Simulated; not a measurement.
# Ga2SiMn3Ho3, r2SCAN: a self-consistent calculation at fixed positions

Program: an electronic-structure code (development build), plane waves with its own PAW datasets. The cell is strained, with displaced atoms. It was generated, and needn't be a real material.

## Input

Lengths are in Å, energies in eV and positions fractional. Keys for the starting density, mixing and convergence are left out.

```yaml
crystal:
  lattice:
    - [3.597259, 5.699328, -0.209866]
    - [-3.570179, 5.683694, -0.107576]
    - [-0.062443, -0.111881, 4.13838]
  atoms:
    - { symbol: Ga, position: [0.356443, 0.320856, 0.995921] }
    - { symbol: Ga, position: [0.673318, 0.651031, 0.994904] }
    - { symbol: Si, position: [0.989659, 0.002199, 0.501047] }
    - { symbol: Mn, position: [0.248136, 0.756836, 0.979108] }
    - { symbol: Mn, position: [0.752561, 0.004475, 0.981893] }
    - { symbol: Mn, position: [0.008175, 0.234306, 0.97349] }
    - { symbol: Ho, position: [0.553066, 0.446098, 0.468091] }
    - { symbol: Ho, position: [0.434948, 0.99899, 0.507397] }
    - { symbol: Ho, position: [0.97697, 0.577836, 0.480594] }
kpoints:
  mp_grid: { grid: [3, 3, 4], shift: [0.0, 0.0, 0.5] }
magnetization:
  spin_polarized: false
scf:
  occupations: { method: fermi_dirac }
  lower_state_search: standard
hamiltonian:
  pseudopotentials: { kind: paw }
  xc: r2scan
basis:
  ecutwfc: 500
```

## Result

- Free energy: -53913.0023 eV per cell, -5990.3336 eV per atom (its zero depends on the PAW datasets)
- Energy extrapolated to zero smearing: -53912.3476 eV per cell
- Valence electrons: 138
- k-points at the start of the run: 18
- Spin: not polarised

Electrons near each atom are the smooth valence density's integral over a sphere (radii in Å: Ga 1.40, Si 1.40, Mn 1.40, Ho 1.40). The spheres may overlap, only waves up to 11 Å⁻¹ are summed, and the values aren't ionic charges.

| Atom | Electrons |
|---|---|
| Ga 1 | 12.35 |
| Ga 2 | 12.39 |
| Si 3 | 3.32 |
| Mn 4 | 14.31 |
| Mn 5 | 14.40 |
| Mn 6 | 14.35 |
| Ho 7 | 19.05 |
| Ho 8 | 18.97 |
| Ho 9 | 18.99 |

Long-wave Fourier components of the smooth valence density, as its integral over the cell times exp(-iG·r), in electrons:

| h k l | d, Å | Re | Im |
|---|---|---|---|
| 1 0 0 | 6.071 | -11.9 | 2.08 |
| 0 1 0 | 6.053 | -8.66 | 1.25 |
| 1 1 0 | 5.685 | -8.39 | -1.33 |
| 0 0 1 | 4.132 | 7.35 | 1.23 |
| 1 -1 0 | 3.583 | -2.85 | -5.52 |
| 1 0 -1 | 3.505 | 10.2 | -2.67 |
| 1 1 -1 | 3.433 | 13.1 | 1.13 |
| 0 1 -1 | 3.420 | 12.8 | -9.57 |
| 0 1 1 | 3.406 | 13.3 | 3.05 |
| 2 1 0 | 3.355 | -8.99 | -5.05 |
| 1 2 0 | 3.346 | -5.94 | 0.59 |
| 1 0 1 | 3.333 | 13.4 | 1.38 |
| 1 1 1 | 3.259 | 15.9 | 0.16 |
| 2 0 0 | 3.035 | 16.3 | 6.01 |

This state isn't known to be the ground state.
